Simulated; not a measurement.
# IrCe2Sn8Al, a composed functional: a self-consistent calculation at fixed positions

Program: an electronic-structure code (development build), plane waves with its own PAW datasets. The cell is a crystal's, with a point defect. It was generated, and needn't be a real material.

## Input

Lengths are in Å, energies in eV and positions fractional. Keys for the starting density, mixing and convergence are left out.

```yaml
crystal:
  lattice:
    - [4.634044, -0.008738, 0.023707]
    - [-0.008738, 4.668066, 0.019495]
    - [0.061894, 0.050898, 12.183837]
  atoms:
    - { symbol: Ir, position: [0.001201, 0.998946, 0.500049] }
    - { symbol: Ce, position: [0.997691, 0.004757, 0.809613] }
    - { symbol: Ce, position: [0.989215, 0.994618, 0.193781] }
    - { symbol: Sn, position: [0.498886, 0.993731, 0.999624] }
    - { symbol: Sn, position: [0.997874, 0.510166, 0.999391] }
    - { symbol: Sn, position: [0.003876, 0.497298, 0.625584] }
    - { symbol: Sn, position: [0.50342, 0.994786, 0.62144] }
    - { symbol: Sn, position: [0.001273, 0.512686, 0.37901] }
    - { symbol: Sn, position: [0.494948, 0.99869, 0.381775] }
    - { symbol: Sn, position: [0.500028, 0.509017, 0.803666] }
    - { symbol: Sn, position: [0.500408, 0.498087, 0.194697] }
    - { symbol: Al, position: [0.435579, 0.443903, 0.4989] }
kpoints:
  mp_grid: { grid: [4, 4, 2], shift: [0.5, 0.5, 0.5] }
magnetization:
  spin_polarized: false
scf:
  occupations: { method: cold, width: 0.0833 }
  lower_state_search: "off"
hamiltonian:
  pseudopotentials: { kind: paw }
  xc: { exchange: { slater: 0.88, b88: 0.12 }, correlation: pbe }
basis:
  ecutwfc: 420
```

## Result

- Free energy: -71653.8900 eV per cell, -5971.1575 eV per atom (its zero depends on the PAW datasets)
- Energy extrapolated to zero smearing: -71653.8851 eV per cell
- Valence electrons: 156
- k-points at the start of the run: 16
- Spin: not polarised

Electrons near each atom are the smooth valence density's integral over a sphere (radii in Å: Ir 1.40, Ce 1.40, Sn 1.40, Al 1.40). The spheres may overlap, only waves up to 11 Å⁻¹ are summed, and the values aren't ionic charges.

| Atom | Electrons |
|---|---|
| Ir 1 | 16.12 |
| Ce 2 | 9.39 |
| Ce 3 | 9.38 |
| Sn 4 | 12.24 |
| Sn 5 | 12.24 |
| Sn 6 | 12.47 |
| Sn 7 | 12.48 |
| Sn 8 | 12.48 |
| Sn 9 | 12.50 |
| Sn 10 | 12.27 |
| Sn 11 | 12.25 |
| Al 12 | 2.52 |

Long-wave Fourier components of the smooth valence density, as its integral over the cell times exp(-iG·r), in electrons:

| h k l | d, Å | Re | Im |
|---|---|---|---|
| 0 0 1 | 12.183 | -14.0 | 0.50 |
| 0 0 2 | 6.091 | 10.5 | 0.23 |
| 0 1 0 | 4.668 | 5.96 | 2.30 |
| 1 0 0 | 4.634 | 5.86 | -0.44 |
| 0 1 1 | 4.371 | -13.6 | 0.70 |
| 0 1 -1 | 4.347 | -14.1 | 1.02 |
| 1 0 1 | 4.346 | -13.1 | 1.30 |
| 1 0 -1 | 4.316 | -13.4 | 1.26 |
| 0 0 3 | 4.061 | 3.57 | -0.69 |
| 0 1 2 | 3.720 | 16.6 | 0.72 |
| 1 0 2 | 3.706 | 16.4 | -0.50 |
| 0 1 -2 | 3.690 | 18.3 | 0.06 |
| 1 0 -2 | 3.670 | 15.2 | -1.25 |
| 1 -1 0 | 3.295 | -13.1 | 0.27 |

This state isn't known to be the ground state.
